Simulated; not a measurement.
# Sb2Na6B2O6Li2Cd2, PBE: a self-consistent calculation at fixed positions

Program: an electronic-structure code (development build), plane waves with its own PAW datasets. The cell is a stack of two films. It was generated, and needn't be a real material.

## Input

Lengths are in Å, energies in eV and positions fractional. Keys for the starting density, mixing and convergence are left out.

```yaml
crystal:
  lattice:
    - [5.18407, 0.148068, 0.117358]
    - [-2.420425, 4.384639, 0.014854]
    - [0.339603, 0.242498, 15.305111]
  atoms:
    - { symbol: Sb, position: [0.630523, 0.017684, 0.269395] }
    - { symbol: Sb, position: [0.949514, 0.677884, 0.574358] }
    - { symbol: Na, position: [0.256689, 0.323946, 0.270903] }
    - { symbol: Na, position: [0.25847, 0.315629, 0.579671] }
    - { symbol: Na, position: [0.600127, 0.990458, 0.476714] }
    - { symbol: Na, position: [0.936724, 0.625413, 0.163496] }
    - { symbol: Na, position: [0.608899, 0.995909, 0.054998] }
    - { symbol: Na, position: [0.946318, 0.682266, 0.354947] }
    - { symbol: B, position: [0.45789, 0.241114, 0.725619] }
    - { symbol: B, position: [0.756739, 0.1823, 0.910488] }
    - { symbol: O, position: [0.38913, 0.448647, 0.759293] }
    - { symbol: O, position: [0.773192, 0.924409, 0.87327] }
    - { symbol: O, position: [0.744547, 0.291982, 0.714032] }
    - { symbol: O, position: [0.471002, 0.092557, 0.927209] }
    - { symbol: Li, position: [0.052814, 0.841372, 0.942234] }
    - { symbol: Li, position: [0.146609, 0.579475, 0.697807] }
    - { symbol: Cd, position: [0.407043, 0.520149, 0.908102] }
    - { symbol: Cd, position: [0.799333, 0.906721, 0.737619] }
    - { symbol: O, position: [0.987905, 0.438211, 0.921647] }
    - { symbol: O, position: [0.226365, 0.980406, 0.702567] }
kpoints:
  mp_grid: { grid: [4, 4, 2], shift: [0.0, 0.0, 0.5] }
magnetization:
  spin_polarized: false
scf:
  occupations: { method: fermi_dirac }
  lower_state_search: "off"
hamiltonian:
  pseudopotentials: { kind: paw }
  xc: pbe
basis:
  ecutwfc: 420
```

## Result

- Free energy: -42528.4783 eV per cell, -2126.4239 eV per atom (its zero depends on the PAW datasets)
- Energy extrapolated to zero smearing: -42528.3861 eV per cell
- Valence electrons: 172
- k-points at the start of the run: 16
- Spin: not polarised

Electrons near each atom are the smooth valence density's integral over a sphere (radii in Å: Sb 1.40, Na 1.40, B 1.15, O 0.95, Li 1.40, Cd 1.40). The spheres may overlap, only waves up to 11 Å⁻¹ are summed, and the values aren't ionic charges.

| Atom | Electrons |
|---|---|
| Sb 1 | 13.18 |
| Sb 2 | 13.18 |
| Na 3 | 8.36 |
| Na 4 | 8.43 |
| Na 5 | 8.27 |
| Na 6 | 8.26 |
| Na 7 | 8.38 |
| Na 8 | 8.29 |
| B 9 | 5.49 |
| B 10 | 5.52 |
| O 11 | 5.90 |
| O 12 | 5.87 |
| O 13 | 5.85 |
| O 14 | 5.88 |
| Li 15 | 3.34 |
| Li 16 | 3.95 |
| Cd 17 | 18.92 |
| Cd 18 | 18.98 |
| O 19 | 5.94 |
| O 20 | 5.91 |

Long-wave Fourier components of the smooth valence density, as its integral over the cell times exp(-iG·r), in electrons:

| h k l | d, Å | Re | Im |
|---|---|---|---|
| 0 0 1 | 15.288 | 5.58 | 34.3 |
| 0 0 2 | 7.644 | -21.8 | 11.0 |
| 0 0 3 | 5.096 | 10.3 | 27.9 |
| 1 0 0 | 4.605 | -5.21 | 18.8 |
| 1 0 1 | 4.477 | -18.3 | -1.12 |
| 0 1 0 | 4.450 | 7.41 | 10.1 |
| 1 -1 0 | 4.348 | 4.94 | 12.9 |
| 1 0 -1 | 4.345 | -18.8 | 0.30 |
| 0 1 1 | 4.308 | -7.35 | -7.35 |
| 0 1 -1 | 4.239 | -4.14 | -1.50 |
| 1 -1 1 | 4.206 | -8.06 | 42.2 |
| 1 -1 -1 | 4.159 | 6.74 | -8.17 |
| 1 0 2 | 4.042 | -4.69 | -29.4 |
| 0 1 2 | 3.898 | -8.68 | -2.72 |

This state isn't known to be the ground state.
